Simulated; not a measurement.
# Hf2Na2C3O9, r2SCAN: a self-consistent calculation at fixed positions

Program: an electronic-structure code (development build), plane waves with its own PAW datasets. The cell is a known structure type with other elements put in, at an estimated volume. It was generated, and needn't be a real material.

## Input

Lengths are in Å, energies in eV and positions fractional. Keys for the starting density, mixing and convergence are left out.

```yaml
crystal:
  lattice:
    - [-4.805427, 0.0, 0.0]
    - [0.0, -5.358143, 3.452291]
    - [0.0, 5.358143, 3.452291]
  atoms:
    - { symbol: Hf, position: [0.5, 0.7795, 0.2125] }
    - { symbol: Hf, position: [0.5, 0.2125, 0.7795] }
    - { symbol: Na, position: [0.0, 0.9263, 0.9263] }
    - { symbol: Na, position: [0.5, 0.6122, 0.6122] }
    - { symbol: C, position: [0.0, 0.8736, 0.4658] }
    - { symbol: C, position: [0.0, 0.4658, 0.8736] }
    - { symbol: O, position: [0.0, 0.8757, 0.2727] }
    - { symbol: O, position: [0.0, 0.2727, 0.8757] }
    - { symbol: O, position: [0.7739, 0.8696, 0.5608] }
    - { symbol: O, position: [0.2261, 0.5608, 0.8696] }
    - { symbol: O, position: [0.2261, 0.8696, 0.5608] }
    - { symbol: O, position: [0.7739, 0.5608, 0.8696] }
    - { symbol: C, position: [0.5, 0.2253, 0.2253] }
    - { symbol: O, position: [0.5, 0.0415, 0.0415] }
    - { symbol: O, position: [0.5, 0.2098, 0.4124] }
    - { symbol: O, position: [0.5, 0.4124, 0.2098] }
kpoints:
  mp_grid: { grid: [4, 3, 3], shift: [0.0, 0.5, 0.5] }
magnetization:
  spin_polarized: false
scf:
  occupations: { method: cold, width: 0.1078 }
  lower_state_search: "off"
hamiltonian:
  pseudopotentials: { kind: paw }
  xc: r2scan
basis:
  ecutwfc: 500
```

## Result

- Free energy: -40315.0563 eV per cell, -2519.6910 eV per atom (its zero depends on the PAW datasets)
- Energy extrapolated to zero smearing: -40315.0512 eV per cell
- Valence electrons: 136
- k-points at the start of the run: 12
- Spin: not polarised

Electrons near each atom are the smooth valence density's integral over a sphere (radii in Å: Hf 1.40, Na 1.40, C 1.06, O 0.95). The spheres may overlap, only waves up to 11 Å⁻¹ are summed, and the values aren't ionic charges.

| Atom | Electrons |
|---|---|
| Hf 1 | 23.91 |
| Hf 2 | 23.91 |
| Na 3 | 8.41 |
| Na 4 | 8.63 |
| C 5 | 6.53 |
| C 6 | 6.53 |
| O 7 | 6.07 |
| O 8 | 6.07 |
| O 9 | 6.09 |
| O 10 | 6.09 |
| O 11 | 6.09 |
| O 12 | 6.09 |
| C 13 | 6.54 |
| O 14 | 6.07 |
| O 15 | 6.08 |
| O 16 | 6.08 |

Long-wave Fourier components of the smooth valence density, as its integral over the cell times exp(-iG·r), in electrons:

| h k l | d, Å | Re | Im |
|---|---|---|---|
| 0 0 1 | 5.804 | 12.6 | 8.34 |
| 0 1 0 | 5.804 | 12.6 | 8.34 |
| 0 1 -1 | 5.358 | -35.1 | 0.00 |
| 1 0 0 | 4.805 | -42.5 | 0.00 |
| 1 0 1 | 3.701 | 3.38 | 11.0 |
| 1 0 -1 | 3.701 | 3.38 | -11.0 |
| 1 1 0 | 3.701 | 3.38 | 11.0 |
| 1 -1 0 | 3.701 | 3.38 | -11.0 |
| 1 1 -1 | 3.578 | 12.0 | 0.00 |
| 1 -1 1 | 3.578 | 12.0 | 0.00 |
| 0 1 1 | 3.452 | 24.0 | -15.6 |
| 0 1 -2 | 3.173 | -15.7 | 10.4 |
| 0 2 -1 | 3.173 | -15.7 | -10.4 |
| 0 0 2 | 2.902 | -22.7 | 7.19 |

This state isn't known to be the ground state.
